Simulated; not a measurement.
# K4ZnV2, r2SCAN: a self-consistent calculation at fixed positions

Program: an electronic-structure code (development build), plane waves with its own PAW datasets. The cell is a known structure type with other elements put in, at an estimated volume. It was generated, and needn't be a real material.

## Input

Lengths are in Å, energies in eV and positions fractional. Keys for the starting density, mixing and convergence are left out.

```yaml
crystal:
  lattice:
    - [5.695262, 0.0, 0.0]
    - [2.847235, 4.932927, 0.0]
    - [2.847502, 1.644309, 8.865607]
  atoms:
    - { symbol: K, position: [0.7912, 0.7912, 0.6264] }
    - { symbol: K, position: [0.2088, 0.2088, 0.3736] }
    - { symbol: K, position: [0.61521, 0.61521, 0.15437] }
    - { symbol: K, position: [0.38479, 0.38479, 0.84563] }
    - { symbol: Zn, position: [0.0, 0.0, 0.0] }
    - { symbol: V, position: [0.91465, 0.91465, 0.25605] }
    - { symbol: V, position: [0.08535, 0.08535, 0.74395] }
kpoints:
  mp_grid: { grid: [4, 4, 2], shift: [0.0, 0.0, 0.5] }
magnetization:
  spin_polarized: false
scf:
  occupations: { method: fermi_dirac }
  lower_state_search: "off"
hamiltonian:
  pseudopotentials: { kind: paw }
  xc: r2scan
basis:
  ecutwfc: 500
```

## Result

- Free energy: -15318.5178 eV per cell, -2188.3597 eV per atom (its zero depends on the PAW datasets)
- Energy extrapolated to zero smearing: -15318.2531 eV per cell
- Valence electrons: 74
- k-points at the start of the run: 16
- Spin: not polarised

Electrons near each atom are the smooth valence density's integral over a sphere (radii in Å: K 1.40, Zn 1.40, V 1.40). The spheres may overlap, only waves up to 11 Å⁻¹ are summed, and the values aren't ionic charges.

| Atom | Electrons |
|---|---|
| K 1 | 7.86 |
| K 2 | 7.86 |
| K 3 | 7.85 |
| K 4 | 7.85 |
| Zn 5 | 11.54 |
| V 6 | 11.87 |
| V 7 | 11.87 |

Long-wave Fourier components of the smooth valence density, as its integral over the cell times exp(-iG·r), in electrons:

| h k l | d, Å | Re | Im |
|---|---|---|---|
| 0 0 1 | 8.866 | 8.40 | 0.00 |
| 0 1 0 | 4.850 | 22.0 | 0.00 |
| 1 0 0 | 4.850 | 22.0 | 0.00 |
| 1 1 1 | 4.850 | 22.0 | 0.00 |
| 0 1 1 | 4.625 | 10.5 | 0.00 |
| 1 0 1 | 4.625 | 10.5 | 0.00 |
| 1 1 0 | 4.624 | 10.5 | 0.00 |
| 0 0 2 | 4.433 | -15.4 | 0.00 |
| 0 1 -1 | 3.962 | -6.51 | 0.00 |
| 1 0 -1 | 3.962 | -6.51 | 0.00 |
| 1 1 2 | 3.961 | -6.52 | 0.00 |
| 0 1 2 | 3.617 | 14.0 | 0.00 |
| 1 0 2 | 3.617 | 14.0 | 0.00 |
| 1 1 -1 | 3.617 | 14.0 | 0.00 |

This state isn't known to be the ground state.
